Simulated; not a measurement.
# Hf2S4, PBE: a self-consistent calculation at fixed positions

Program: an electronic-structure code (development build), plane waves with its own PAW datasets. The cell is a known structure type with other elements put in, then strained and with its atoms displaced. It was generated, and needn't be a real material.

## Input

Lengths are in Å, energies in eV and positions fractional. Keys for the starting density, mixing and convergence are left out.

```yaml
crystal:
  lattice:
    - [-0.015202, 4.041186, 4.08647]
    - [3.86424, 0.187877, 3.883391]
    - [4.017664, 3.991531, 0.034453]
  atoms:
    - { symbol: Hf, position: [0.981419, 0.979938, 0.005688] }
    - { symbol: Hf, position: [0.229574, 0.26072, 0.247153] }
    - { symbol: S, position: [0.604363, 0.652621, 0.616455] }
    - { symbol: S, position: [0.131114, 0.595841, 0.619608] }
    - { symbol: S, position: [0.624764, 0.64953, 0.110524] }
    - { symbol: S, position: [0.6154, 0.136241, 0.621623] }
kpoints:
  mp_grid: { grid: [4, 4, 4], shift: [0.5, 0.5, 0.0] }
magnetization:
  spin_polarized: false
scf:
  occupations: { method: fermi_dirac }
  lower_state_search: "off"
hamiltonian:
  pseudopotentials: { kind: paw }
  xc: pbe
basis:
  ecutwfc: 420
```

## Result

- Free energy: -35047.5034 eV per cell, -5841.2506 eV per atom (its zero depends on the PAW datasets)
- Energy extrapolated to zero smearing: -35047.3973 eV per cell
- Valence electrons: 76
- k-points at the start of the run: 32
- Spin: not polarised

Electrons near each atom are the smooth valence density's integral over a sphere (radii in Å: Hf 1.40, S 1.32). The spheres may overlap, only waves up to 11 Å⁻¹ are summed, and the values aren't ionic charges.

| Atom | Electrons |
|---|---|
| Hf 1 | 23.60 |
| Hf 2 | 23.60 |
| S 3 | 5.08 |
| S 4 | 5.09 |
| S 5 | 5.09 |
| S 6 | 5.07 |

Long-wave Fourier components of the smooth valence density, as its integral over the cell times exp(-iG·r), in electrons:

| h k l | d, Å | Re | Im |
|---|---|---|---|
| 1 0 0 | 4.656 | 17.4 | -13.5 |
| 1 1 1 | 4.634 | 13.7 | 19.5 |
| 0 0 1 | 4.579 | 15.7 | -16.2 |
| 0 1 0 | 4.347 | 13.8 | -12.3 |
| 1 1 0 | 3.959 | -1.80 | 3.63 |
| 0 1 1 | 3.944 | 0.71 | 2.90 |
| 1 0 1 | 3.915 | 0.79 | -1.22 |
| 2 1 1 | 2.873 | 32.4 | 8.14 |
| 1 0 -1 | 2.858 | 33.1 | 5.04 |
| 1 1 2 | 2.832 | 32.8 | 4.81 |
| 1 2 1 | 2.734 | 31.1 | 6.31 |
| 1 -1 0 | 2.728 | 31.7 | 4.19 |
| 0 1 -1 | 2.702 | 31.6 | 1.81 |
| 2 1 0 | 2.448 | 13.4 | 22.2 |

This state isn't known to be the ground state.
